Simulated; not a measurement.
# F6PtMn, r2SCAN: a self-consistent calculation at fixed positions

Program: an electronic-structure code (development build), plane waves with its own PAW datasets. The cell is strained, with displaced atoms. It was generated, and needn't be a real material.

## Input

Lengths are in Å, energies in eV and positions fractional. Keys for the starting density, mixing and convergence are left out.

```yaml
crystal:
  lattice:
    - [5.096777, -0.043424, 0.023673]
    - [-2.585995, 4.426723, -0.011248]
    - [0.047131, -2.936037, 4.809785]
  atoms:
    - { symbol: F, position: [0.259935, 0.892887, 0.728325] }
    - { symbol: F, position: [0.873867, 0.101855, 0.767794] }
    - { symbol: F, position: [0.608493, 0.438463, 0.754082] }
    - { symbol: F, position: [0.761794, 0.089842, 0.23169] }
    - { symbol: F, position: [0.158641, 0.904485, 0.245897] }
    - { symbol: F, position: [0.305982, 0.4987, 0.268561] }
    - { symbol: Pt, position: [0.96965, 0.964929, 0.956237] }
    - { symbol: Mn, position: [0.489177, 0.988017, 0.50957] }
kpoints:
  mp_grid: { grid: [4, 5, 4], shift: [0.0, 0.0, 0.0] }
magnetization:
  spin_polarized: true
scf:
  occupations: { method: fermi_dirac }
hamiltonian:
  pseudopotentials: { kind: paw }
  xc: r2scan
basis:
  ecutwfc: 500
```

## Result

- Free energy: -21296.2806 eV per cell, -2662.0351 eV per atom (its zero depends on the PAW datasets)
- Energy extrapolated to zero smearing: -21296.2695 eV per cell
- Valence electrons: 75
- k-points at the start of the run: 42
- Spin: collinear
- Total spin moment of the cell: about 5.0 μB

Electrons near each atom are the smooth valence density's integral over a sphere (radii in Å: F 0.96, Pt 1.40, Mn 1.40). The spheres may overlap, only waves up to 11 Å⁻¹ are summed, and the values aren't ionic charges. The spin moments are the program's own, from other spheres that don't overlap.

| Atom | Electrons | Spin moment, μB |
|---|---|---|
| F 1 | 6.84 | 0.06 |
| F 2 | 6.95 | 0.03 |
| F 3 | 6.79 | 0.08 |
| F 4 | 6.76 | 0.04 |
| F 5 | 6.73 | 0.04 |
| F 6 | 6.75 | 0.05 |
| Pt 7 | 17.67 | 0.35 |
| Mn 8 | 15.32 | 3.34 |

Long-wave Fourier components of the smooth valence density, as its integral over the cell times exp(-iG·r), in electrons:

| h k l | d, Å | Re | Im |
|---|---|---|---|
| 0 0 1 | 4.810 | 1.46 | 4.42 |
| 1 -1 0 | 4.238 | 0.27 | 0.82 |
| 0 1 -1 | 4.212 | 0.41 | -3.40 |
| 1 0 0 | 4.200 | 2.08 | -1.10 |
| 1 -1 1 | 3.797 | 32.3 | 3.81 |
| 0 1 0 | 3.760 | 31.5 | 1.65 |
| 1 0 -1 | 3.730 | 31.2 | 5.54 |
| 1 0 1 | 2.796 | 13.3 | 4.68 |
| 0 1 -2 | 2.790 | 11.1 | 3.22 |
| 1 -1 -1 | 2.790 | 11.8 | -2.19 |
| 1 -2 1 | 2.563 | 3.67 | 1.50 |
| 2 -1 0 | 2.548 | 7.55 | 6.57 |
| 1 1 -1 | 2.526 | 7.13 | 0.31 |
| 1 -1 2 | 2.429 | -2.68 | 6.80 |

This state isn't known to be the ground state.
